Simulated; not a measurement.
# Hf2Ir2, PBE +U: a self-consistent calculation at fixed positions

Program: an electronic-structure code (development build), plane waves with its own PAW datasets. The cell is a known structure type with other elements put in, at an estimated volume. It was generated, and needn't be a real material.

## Input

Lengths are in Å, energies in eV and positions fractional. Keys for the starting density, mixing and convergence are left out.

```yaml
crystal:
  lattice:
    - [3.181634, 0.0, 3.181634]
    - [0.0, 3.181634, 0.0]
    - [3.181634, 0.0, -3.181634]
  atoms:
    - { symbol: Hf, position: [0.0, 0.0, 0.0], spin: 0.0 }
    - { symbol: Hf, position: [0.5, 0.0, 0.5], spin: 0.0 }
    - { symbol: Ir, position: [0.0, 0.5, 0.5], spin: 1.0 }
    - { symbol: Ir, position: [0.5, 0.5, 0.0], spin: 1.0 }
kpoints:
  mp_grid: { grid: [4, 6, 4], shift: [0.5, 0.0, 0.5] }
magnetization:
  spin_polarized: true
scf:
  occupations: { method: fermi_dirac }
hamiltonian:
  pseudopotentials: { kind: paw }
  xc: pbe
  hubbard:
    projectors: all-electron-ortho-atomic
    sites: [{ species: Ir, l: d, u_eff: 2.2 }]
basis:
  ecutwfc: 420
```

## Result

- Free energy: -55312.9531 eV per cell, -13828.2383 eV per atom (its zero depends on the PAW datasets)
- Energy extrapolated to zero smearing: -55312.9094 eV per cell
- Valence electrons: 86
- k-points at the start of the run: 12
- Spin: collinear, with every site's spin moment under 0.01 μB

Electrons near each atom are the smooth valence density's integral over a sphere (radii in Å: Hf 1.40, Ir 1.40). The spheres may overlap, only waves up to 11 Å⁻¹ are summed, and the values aren't ionic charges.

| Atom | Electrons |
|---|---|
| Hf 1 | 24.28 |
| Hf 2 | 24.28 |
| Ir 3 | 16.32 |
| Ir 4 | 16.32 |

Long-wave Fourier components of the smooth valence density, as its integral over the cell times exp(-iG·r), in electrons:

| h k l | d, Å | Re | Im |
|---|---|---|---|
| 0 1 0 | 3.182 | 14.9 | 0.00 |
| 1 0 1 | 3.182 | 14.9 | 0.00 |
| 1 0 -1 | 3.182 | 14.9 | 0.00 |
| 0 0 2 | 2.250 | 41.4 | 0.00 |
| 1 1 1 | 2.250 | 41.4 | 0.00 |
| 1 1 -1 | 2.250 | 41.4 | 0.00 |
| 1 -1 1 | 2.250 | 41.4 | 0.00 |
| 1 -1 -1 | 2.250 | 41.4 | 0.00 |
| 2 0 0 | 2.250 | 41.4 | 0.00 |
| 0 1 2 | 1.837 | 12.3 | 0.00 |
| 0 1 -2 | 1.837 | 12.3 | 0.00 |
| 2 1 0 | 1.837 | 12.3 | 0.00 |
| 2 -1 0 | 1.837 | 12.3 | 0.00 |
| 0 2 0 | 1.591 | 24.2 | 0.00 |

This state isn't known to be the ground state.
